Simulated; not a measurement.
# Be16Co15, PBE: a self-consistent calculation at fixed positions

Program: an electronic-structure code (development build), plane waves with its own PAW datasets. The cell is a crystal's, with a point defect. It was generated, and needn't be a real material.

## Input

Lengths are in Å, energies in eV and positions fractional. Keys for the starting density, mixing and convergence are left out.

```yaml
crystal:
  lattice:
    - [5.017004, 2.690962, -0.12893]
    - [-0.042687, 5.338369, 2.532136]
    - [-0.124332, -5.520051, 7.959773]
  atoms:
    - { symbol: Be, position: [0.996186, 0.993591, 3.0e-05] }
    - { symbol: Be, position: [0.995542, 0.240715, 0.252385] }
    - { symbol: Be, position: [0.997388, 0.510408, 0.493419] }
    - { symbol: Be, position: [0.005005, 0.736853, 0.753805] }
    - { symbol: Be, position: [0.995802, 0.632828, 0.126429] }
    - { symbol: Be, position: [0.988025, 0.890883, 0.375983] }
    - { symbol: Be, position: [0.021793, 0.131727, 0.635302] }
    - { symbol: Be, position: [0.011615, 0.385405, 0.874786] }
    - { symbol: Be, position: [0.526395, 0.419214, 0.191389] }
    - { symbol: Be, position: [0.481261, 0.703921, 0.444406] }
    - { symbol: Be, position: [0.515371, 0.930122, 0.698011] }
    - { symbol: Be, position: [0.513906, 0.181393, 0.936651] }
    - { symbol: Be, position: [0.512154, 0.808388, 0.066122] }
    - { symbol: Be, position: [0.483986, 0.073347, 0.311384] }
    - { symbol: Be, position: [0.504821, 0.320308, 0.564516] }
    - { symbol: Be, position: [0.503519, 0.5583, 0.808265] }
    - { symbol: Co, position: [0.259626, 0.205267, 0.097638] }
    - { symbol: Co, position: [0.248292, 0.471806, 0.328874] }
    - { symbol: Co, position: [0.25628, 0.702819, 0.593665] }
    - { symbol: Co, position: [0.240341, 0.974433, 0.848369] }
    - { symbol: Co, position: [0.242989, 0.845576, 0.215929] }
    - { symbol: Co, position: [0.255687, 0.089371, 0.469668] }
    - { symbol: Co, position: [0.248319, 0.330204, 0.72101] }
    - { symbol: Co, position: [0.252469, 0.596902, 0.971035] }
    - { symbol: Co, position: [0.750473, 0.404714, 0.029063] }
    - { symbol: Co, position: [0.749956, 0.650519, 0.276607] }
    - { symbol: Co, position: [0.750267, 0.886465, 0.519934] }
    - { symbol: Co, position: [0.744143, 0.158213, 0.774084] }
    - { symbol: Co, position: [0.740013, 0.028234, 0.153535] }
    - { symbol: Co, position: [0.75249, 0.286317, 0.410113] }
    - { symbol: Co, position: [0.755688, 0.543067, 0.654166] }
kpoints:
  mp_grid: { grid: [4, 4, 2], shift: [0.5, 0.5, 0.0] }
magnetization:
  spin_polarized: false
scf:
  occupations: { method: fermi_dirac, width: 0.0104 }
  lower_state_search: "off"
hamiltonian:
  pseudopotentials: { kind: paw }
  xc: pbe
basis:
  ecutwfc: 420
```

## Result

- Free energy: -78382.3154 eV per cell, -2528.4618 eV per atom (its zero depends on the PAW datasets)
- Energy extrapolated to zero smearing: -78382.3077 eV per cell
- Valence electrons: 287
- k-points at the start of the run: 16
- Spin: not polarised

Electrons near each atom are the smooth valence density's integral over a sphere (radii in Å: Be 1.31, Co 1.39). The spheres may overlap, only waves up to 11 Å⁻¹ are summed, and the values aren't ionic charges.

| Atom | Electrons |
|---|---|
| Be 1 | 2.40 |
| Be 2 | 2.59 |
| Be 3 | 2.67 |
| Be 4 | 2.49 |
| Be 5 | 2.52 |
| Be 6 | 2.56 |
| Be 7 | 2.64 |
| Be 8 | 2.43 |
| Be 9 | 2.65 |
| Be 10 | 2.70 |
| Be 11 | 2.43 |
| Be 12 | 2.43 |
| Be 13 | 2.57 |
| Be 14 | 2.63 |
| Be 15 | 2.53 |
| Be 16 | 2.36 |
| Co 17 | 17.21 |
| Co 18 | 17.17 |
| Co 19 | 17.18 |
| Co 20 | 17.12 |
| Co 21 | 17.24 |
| Co 22 | 17.19 |
| Co 23 | 17.29 |
| Co 24 | 17.11 |
| Co 25 | 17.13 |
| Co 26 | 17.23 |
| Co 27 | 17.19 |
| Co 28 | 17.12 |
| Co 29 | 17.25 |
| Co 30 | 17.17 |
| Co 31 | 17.23 |

Long-wave Fourier components of the smooth valence density, as its integral over the cell times exp(-iG·r), in electrons:

| h k l | d, Å | Re | Im |
|---|---|---|---|
| 0 0 1 | 9.234 | -12.1 | -11.0 |
| 0 1 0 | 5.381 | -3.28 | -13.1 |
| 1 0 0 | 5.016 | -1.01 | -14.8 |
| 1 0 -1 | 4.980 | -8.22 | -15.3 |
| 0 1 -1 | 4.745 | -9.45 | -11.1 |
| 1 1 -1 | 4.740 | 11.4 | -8.42 |
| 1 1 0 | 4.674 | 10.5 | -4.50 |
| 0 0 2 | 4.617 | -6.58 | -15.7 |
| 0 1 1 | 4.560 | 9.44 | -14.9 |
| 1 0 1 | 3.996 | 6.90 | -12.9 |
| 1 0 -2 | 3.942 | -13.2 | -4.29 |
| 1 1 -2 | 3.872 | 3.72 | -18.5 |
| 1 1 1 | 3.766 | 15.8 | 6.15 |
| 0 1 -2 | 3.586 | -11.9 | -0.30 |

This state isn't known to be the ground state.
